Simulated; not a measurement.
# Mn2, PBE: a self-consistent calculation at fixed positions

Program: an electronic-structure code (development build), plane waves with its own PAW datasets. The cell is a known structure type with other elements put in, at an estimated volume. It was generated, and needn't be a real material.

## Input

Lengths are in Å, energies in eV and positions fractional. Keys for the starting density, mixing and convergence are left out.

```yaml
crystal:
  lattice:
    - [3.00485938, -0.0073736, 0.01189059]
    - [-0.01317379, 2.79827061, 0.07672647]
    - [-0.08157936, -0.00034924, 2.97974288]
  atoms:
    - { symbol: Mn, position: [0.987895898, 0.971584989, 0.992074141], spin: 2.85, spin_axis: [0.0, 0.0, 1.0] }
    - { symbol: Mn, position: [0.504772911, 0.488690931, 0.536957877], spin: 2.85, spin_axis: [1.0, 0.0, 0.0] }
kpoints:
  mp_grid: { grid: [6, 6, 6], shift: [0.5, 0.0, 0.5] }
magnetization:
  noncollinear: true
  spin_orbit: false
scf:
  occupations: { method: fermi_dirac }
hamiltonian:
  pseudopotentials: { kind: paw }
  xc: pbe
basis:
  ecutwfc: 420
```

## Result

The moments were held by a constraint that the input above leaves out: spin_locking {"lock_directions": true}.

- Free energy: -7797.2632 eV per cell, -3898.6316 eV per atom (its zero depends on the PAW datasets)
- Energy extrapolated to zero smearing: -7797.2038 eV per cell
- Valence electrons: 30
- k-points at the start of the run: 108
- Spin: spinor wavefunctions
- Total spin moment of the cell: about (1.9, 0.0, 1.9) μB

Electrons near each atom are the smooth valence density's integral over a sphere (radii in Å: Mn 1.40). The spheres may overlap, only waves up to 11 Å⁻¹ are summed, and the values aren't ionic charges. The spin moments are the program's own, under a smooth weight round each atom that overlaps its neighbours', so an atom can show some of a neighbour's spin and they needn't add up to the total.

| Atom | Electrons | Spin moment (x, y, z), μB |
|---|---|---|
| Mn 1 | 14.77 | 0.03, 0.00, 1.77 |
| Mn 2 | 14.77 | 1.77, 0.00, 0.03 |

Long-wave Fourier components of the smooth valence density, as its integral over the cell times exp(-iG·r), in electrons:

| h k l | d, Å | Re | Im |
|---|---|---|---|
| 1 0 0 | 3.004 | -0.03 | 1.11 |
| 0 0 1 | 2.979 | 0.27 | 2.93 |
| 0 1 0 | 2.798 | -0.13 | 1.07 |
| 1 0 -1 | 2.140 | 15.7 | 1.81 |
| 1 0 1 | 2.091 | 15.2 | -1.04 |
| 0 1 1 | 2.068 | 15.1 | 0.51 |
| 1 -1 0 | 2.054 | 15.2 | -1.55 |
| 1 1 0 | 2.041 | 14.9 | 2.22 |
| 0 1 -1 | 2.012 | 14.6 | 3.19 |
| 1 -1 -1 | 1.720 | -0.02 | -1.77 |
| 1 1 1 | 1.687 | -0.17 | 2.98 |
| 1 1 -1 | 1.681 | 0.10 | -0.40 |
| 1 -1 1 | 1.663 | 0.32 | 1.64 |
| 2 0 0 | 1.502 | 10.3 | 0.47 |
